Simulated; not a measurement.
# LuInAu2, a composed functional: a self-consistent calculation at fixed positions

Program: an electronic-structure code (development build), plane waves with its own PAW datasets. The cell is a known structure type with other elements put in, then strained and with its atoms displaced. It was generated, and needn't be a real material.

## Input

Lengths are in Å, energies in eV and positions fractional. Keys for the starting density, mixing and convergence are left out.

```yaml
crystal:
  lattice:
    - [0.024933, 3.544439, 3.539188]
    - [3.499121, 0.049895, 3.514226]
    - [3.502759, 3.523115, 0.046257]
  atoms:
    - { symbol: Lu, position: [0.482635, 0.502268, 0.510561] }
    - { symbol: In, position: [0.009532, 0.005831, 0.003799] }
    - { symbol: Au, position: [0.25365, 0.246502, 0.261134] }
    - { symbol: Au, position: [0.769708, 0.726086, 0.750958] }
kpoints:
  mp_grid: { grid: [3, 3, 3], shift: [0, 0, 0] }
magnetization:
  spin_polarized: false
scf:
  occupations: { method: methfessel_paxton, width: 0.0192 }
hamiltonian:
  pseudopotentials: { kind: paw }
  xc:
    exchange: pbe
    correlation: pbe
    exx: { coeff: 0.355, omega: 0.191 }
basis:
  ecutwfc: 420
```

## Result

The hybrid ran on the mesh above. Its free energy and density were then corrected to a 5×5×5 mesh, by adding the change that a PBE run showed between the two meshes.

- Free energy: -46645.3645 eV per cell, -11661.3411 eV per atom (its zero depends on the PAW datasets)
- Valence electrons: 76
- k-points at the start of the run: 14
- Spin: not polarised

Electrons near each atom are the smooth valence density's integral over a sphere (radii in Å: Lu 1.40, In 1.40, Au 1.40). The spheres may overlap, only waves up to 11 Å⁻¹ are summed, and the values aren't ionic charges.

| Atom | Electrons |
|---|---|
| Lu 1 | 22.76 |
| In 2 | 11.41 |
| Au 3 | 17.88 |
| Au 4 | 17.89 |

Long-wave Fourier components of the smooth valence density, as its integral over the cell times exp(-iG·r), in electrons:

| h k l | d, Å | Re | Im |
|---|---|---|---|
| 1 1 1 | 4.088 | -9.12 | -1.74 |
| 1 0 0 | 4.050 | -8.84 | -2.84 |
| 0 0 1 | 4.017 | -11.3 | 1.12 |
| 0 1 0 | 4.011 | -12.2 | -0.21 |
| 1 0 1 | 3.508 | 0.70 | 3.06 |
| 1 1 0 | 3.503 | 0.45 | 0.61 |
| 0 1 1 | 3.488 | 0.65 | -3.29 |
| 2 1 1 | 2.504 | 40.6 | -0.97 |
| 1 1 2 | 2.484 | 40.5 | -2.68 |
| 1 2 1 | 2.479 | 40.3 | 0.40 |
| 1 0 -1 | 2.464 | 40.0 | 1.73 |
| 1 -1 0 | 2.464 | 39.8 | -1.32 |
| 0 1 -1 | 2.454 | 39.9 | 3.06 |
| 2 1 2 | 2.132 | -8.66 | -1.95 |

This state isn't known to be the ground state.
